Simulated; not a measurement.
# Co4Se8, a composed functional: a self-consistent calculation at fixed positions

Program: an electronic-structure code (development build), plane waves with its own PAW datasets. The cell is strained, with displaced atoms. It was generated, and needn't be a real material.

## Input

Lengths are in Å, energies in eV and positions fractional. Keys for the starting density, mixing and convergence are left out.

```yaml
crystal:
  lattice:
    - [5.973813, -0.031682, 0.008963]
    - [-0.031682, 6.000478, -0.059948]
    - [0.008963, -0.059948, 6.020979]
  atoms:
    - { symbol: Co, position: [0.003861, 0.999089, 0.999372] }
    - { symbol: Co, position: [0.488655, 0.998339, 0.50534] }
    - { symbol: Co, position: [0.498378, 0.497514, 0.9956] }
    - { symbol: Co, position: [0.998677, 0.501507, 0.497826] }
    - { symbol: Se, position: [0.37569, 0.380854, 0.385764] }
    - { symbol: Se, position: [0.116572, 0.617374, 0.880245] }
    - { symbol: Se, position: [0.873, 0.111467, 0.608545] }
    - { symbol: Se, position: [0.623909, 0.87765, 0.120484] }
    - { symbol: Se, position: [0.622368, 0.625947, 0.608079] }
    - { symbol: Se, position: [0.884737, 0.37831, 0.119845] }
    - { symbol: Se, position: [0.117113, 0.880027, 0.377212] }
    - { symbol: Se, position: [0.38219, 0.130629, 0.882621] }
kpoints:
  mp_grid: { grid: [3, 3, 3], shift: [0.5, 0.0, 0.5] }
magnetization:
  spin_polarized: false
scf:
  occupations: { method: fermi_dirac, width: 0.0296 }
  lower_state_search: "off"
hamiltonian:
  pseudopotentials: { kind: paw }
  xc:
    exchange: { pbe: { weight: 1.0, kappa: 0.626, mu: 0.1488 } }
    correlation: pbe
basis:
  ecutwfc: 420
```

## Result

- Free energy: -63833.1526 eV per cell, -5319.4294 eV per atom (its zero depends on the PAW datasets)
- Energy extrapolated to zero smearing: -63833.1388 eV per cell
- Valence electrons: 196
- k-points at the start of the run: 14
- Spin: not polarised

Electrons near each atom are the smooth valence density's integral over a sphere (radii in Å: Co 1.39, Se 1.40). The spheres may overlap, only waves up to 11 Å⁻¹ are summed, and the values aren't ionic charges.

| Atom | Electrons |
|---|---|
| Co 1 | 16.73 |
| Co 2 | 16.77 |
| Co 3 | 16.72 |
| Co 4 | 16.78 |
| Se 5 | 15.01 |
| Se 6 | 15.01 |
| Se 7 | 15.02 |
| Se 8 | 14.97 |
| Se 9 | 15.01 |
| Se 10 | 15.00 |
| Se 11 | 15.03 |
| Se 12 | 15.01 |

Long-wave Fourier components of the smooth valence density, as the integral over the cell of the density times exp(-iG·r), in electrons:

| h k l | d, Å | Re | Im |
|---|---|---|---|
| 0 0 1 | 6.020 | -1.38 | -0.78 |
| 0 1 0 | 5.999 | -0.04 | 0.36 |
| 1 0 0 | 5.973 | 0.77 | -0.70 |
| 0 1 -1 | 4.292 | -1.05 | -1.39 |
| 1 -1 0 | 4.255 | 1.56 | -0.48 |
| 1 0 1 | 4.246 | 0.94 | -2.56 |
| 1 0 -1 | 4.234 | 0.14 | 1.36 |
| 1 1 0 | 4.211 | -1.68 | 1.55 |
| 0 1 1 | 4.208 | -0.37 | -1.56 |
| 1 -1 1 | 3.502 | 18.0 | -0.68 |
| 1 1 -1 | 3.470 | 19.1 | 2.06 |
| 1 -1 -1 | 3.449 | 16.2 | -0.26 |
| 1 1 1 | 3.431 | 15.1 | 0.37 |
| 0 0 2 | 3.010 | 59.7 | 0.62 |

This state isn't known to be the ground state. Spin polarisation was switched off, and a magnetic state may lie much lower.
